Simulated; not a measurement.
# Cl8Th2, r2SCAN: a self-consistent calculation at fixed positions

Program: an electronic-structure code (development build), plane waves with its own PAW datasets. The cell matches entry 2107082 of the Crystallography Open Database, at 1.011 times its volume per atom.

## Input

Lengths are in Å, energies in eV and positions fractional. Keys for the starting density, mixing and convergence are left out.

```yaml
crystal:
  lattice:
    - [-4.258722, 4.258722, 3.74633]
    - [4.258722, -4.258722, 3.74633]
    - [4.258722, 4.258722, -3.74633]
  atoms:
    - { symbol: Cl, position: [0.3625, 0.7992, 0.5633] }
    - { symbol: Cl, position: [0.7992, 0.7359, 0.4367] }
    - { symbol: Cl, position: [0.7359, 0.7992, 0.9367] }
    - { symbol: Cl, position: [0.7992, 0.3625, 0.0633] }
    - { symbol: Cl, position: [0.6375, 0.2008, 0.4367] }
    - { symbol: Cl, position: [0.2008, 0.6375, 0.9367] }
    - { symbol: Cl, position: [0.2641, 0.2008, 0.0633] }
    - { symbol: Cl, position: [0.2008, 0.2641, 0.5633] }
    - { symbol: Th, position: [0.875, 0.125, 0.75] }
    - { symbol: Th, position: [0.125, 0.875, 0.25] }
kpoints:
  mp_grid: { grid: [3, 3, 3], shift: [0.0, 0.0, 0.0] }
magnetization:
  spin_polarized: false
scf:
  occupations: { method: fermi_dirac, width: 0.0227 }
  lower_state_search: "off"
hamiltonian:
  pseudopotentials: { kind: paw }
  xc: r2scan
basis:
  ecutwfc: 500
```

## Result

- Free energy: -35182.3422 eV per cell, -3518.2342 eV per atom (its zero depends on the PAW datasets)
- Energy extrapolated to zero smearing: -35182.3422 eV per cell
- Valence electrons: 80
- k-points at the start of the run: 6
- Spin: not polarised

Electrons near each atom are the smooth valence density's integral over a sphere (radii in Å: Cl 1.28, Th 1.40). The spheres may overlap, only waves up to 11 Å⁻¹ are summed, and the values aren't ionic charges.

| Atom | Electrons |
|---|---|
| Cl 1 | 6.27 |
| Cl 2 | 6.27 |
| Cl 3 | 6.27 |
| Cl 4 | 6.27 |
| Cl 5 | 6.27 |
| Cl 6 | 6.27 |
| Cl 7 | 6.27 |
| Cl 8 | 6.27 |
| Th 9 | 8.40 |
| Th 10 | 8.40 |

Long-wave Fourier components of the smooth valence density, as its integral over the cell times exp(-iG·r), in electrons:

| h k l | d, Å | Re | Im |
|---|---|---|---|
| 0 1 0 | 5.626 | 9.95 | 0.00 |
| 0 1 -1 | 5.626 | -9.95 | 0.00 |
| 1 0 0 | 5.626 | 9.95 | 0.00 |
| 1 0 -1 | 5.626 | 9.95 | 0.00 |
| 1 -1 1 | 4.259 | -18.4 | 0.00 |
| 1 -1 -1 | 4.259 | 18.4 | 0.00 |
| 0 1 1 | 3.396 | -2.94 | 0.00 |
| 0 1 -2 | 3.396 | 2.94 | 0.00 |
| 1 0 1 | 3.396 | 2.94 | 0.00 |
| 1 0 -2 | 3.396 | 2.94 | 0.00 |
| 1 -2 0 | 3.396 | 2.94 | 0.00 |
| 1 -2 1 | 3.396 | 2.94 | 0.00 |
| 2 -1 0 | 3.396 | 2.94 | 0.00 |
| 2 -1 -1 | 3.396 | -2.94 | 0.00 |

This state isn't known to be the ground state.
